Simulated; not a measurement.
# Si2Hf2Se2, PBE: a self-consistent calculation at fixed positions

Program: an electronic-structure code (development build), plane waves with its own PAW datasets. The cell is a known structure type with other elements put in, then strained and with its atoms displaced. It was generated, and needn't be a real material.

## Input

Lengths are in Å, energies in eV and positions fractional. Keys for the starting density, mixing and convergence are left out.

```yaml
crystal:
  lattice:
    - [3.892206, 0.090091, 0.077523]
    - [0.090091, 3.533926, 0.167867]
    - [0.170507, 0.369213, 7.910493]
  atoms:
    - { symbol: Si, position: [0.97247, 0.022323, 0.983038] }
    - { symbol: Si, position: [0.501134, 0.517443, 0.999578] }
    - { symbol: Hf, position: [0.002466, 0.590632, 0.28307] }
    - { symbol: Hf, position: [0.440957, 0.029177, 0.742265] }
    - { symbol: Se, position: [0.967739, 0.503423, 0.618947] }
    - { symbol: Se, position: [0.531702, 0.061066, 0.381544] }
kpoints:
  mp_grid: { grid: [5, 5, 3], shift: [0.5, 0.0, 0.0] }
magnetization:
  spin_polarized: false
scf:
  occupations: { method: gaussian, width: 0.0501 }
  lower_state_search: "off"
hamiltonian:
  pseudopotentials: { kind: paw }
  xc: pbe
basis:
  ecutwfc: 420
```

## Result

- Free energy: -43656.7499 eV per cell, -7276.1250 eV per atom (its zero depends on the PAW datasets)
- Energy extrapolated to zero smearing: -43656.7492 eV per cell
- Valence electrons: 92
- k-points at the start of the run: 38
- Spin: not polarised

Electrons near each atom are the smooth valence density's integral over a sphere (radii in Å: Si 1.40, Hf 1.40, Se 1.40). The spheres may overlap, only waves up to 11 Å⁻¹ are summed, and the values aren't ionic charges.

| Atom | Electrons |
|---|---|
| Si 1 | 3.52 |
| Si 2 | 3.48 |
| Hf 3 | 24.02 |
| Hf 4 | 24.12 |
| Se 5 | 15.29 |
| Se 6 | 15.29 |

Long-wave Fourier components of the smooth valence density, as its integral over the cell times exp(-iG·r), in electrons:

| h k l | d, Å | Re | Im |
|---|---|---|---|
| 0 0 1 | 7.880 | -21.5 | 0.91 |
| 0 0 2 | 3.940 | -32.7 | 6.60 |
| 1 0 0 | 3.886 | 1.29 | -2.27 |
| 1 0 1 | 3.539 | 3.52 | -23.3 |
| 0 1 0 | 3.519 | 1.86 | 2.57 |
| 1 0 -1 | 3.434 | -9.57 | 17.3 |
| 0 1 1 | 3.330 | 13.0 | 19.5 |
| 0 1 -1 | 3.108 | -6.83 | -16.5 |
| 1 0 2 | 2.821 | -0.36 | -5.39 |
| 0 1 2 | 2.755 | -3.21 | 7.43 |
| 1 0 -2 | 2.716 | 0.60 | 18.4 |
| 1 1 0 | 2.670 | -45.9 | 9.51 |
| 0 0 3 | 2.627 | 24.8 | -2.60 |
| 1 1 1 | 2.607 | 34.4 | -7.97 |

This state isn't known to be the ground state.
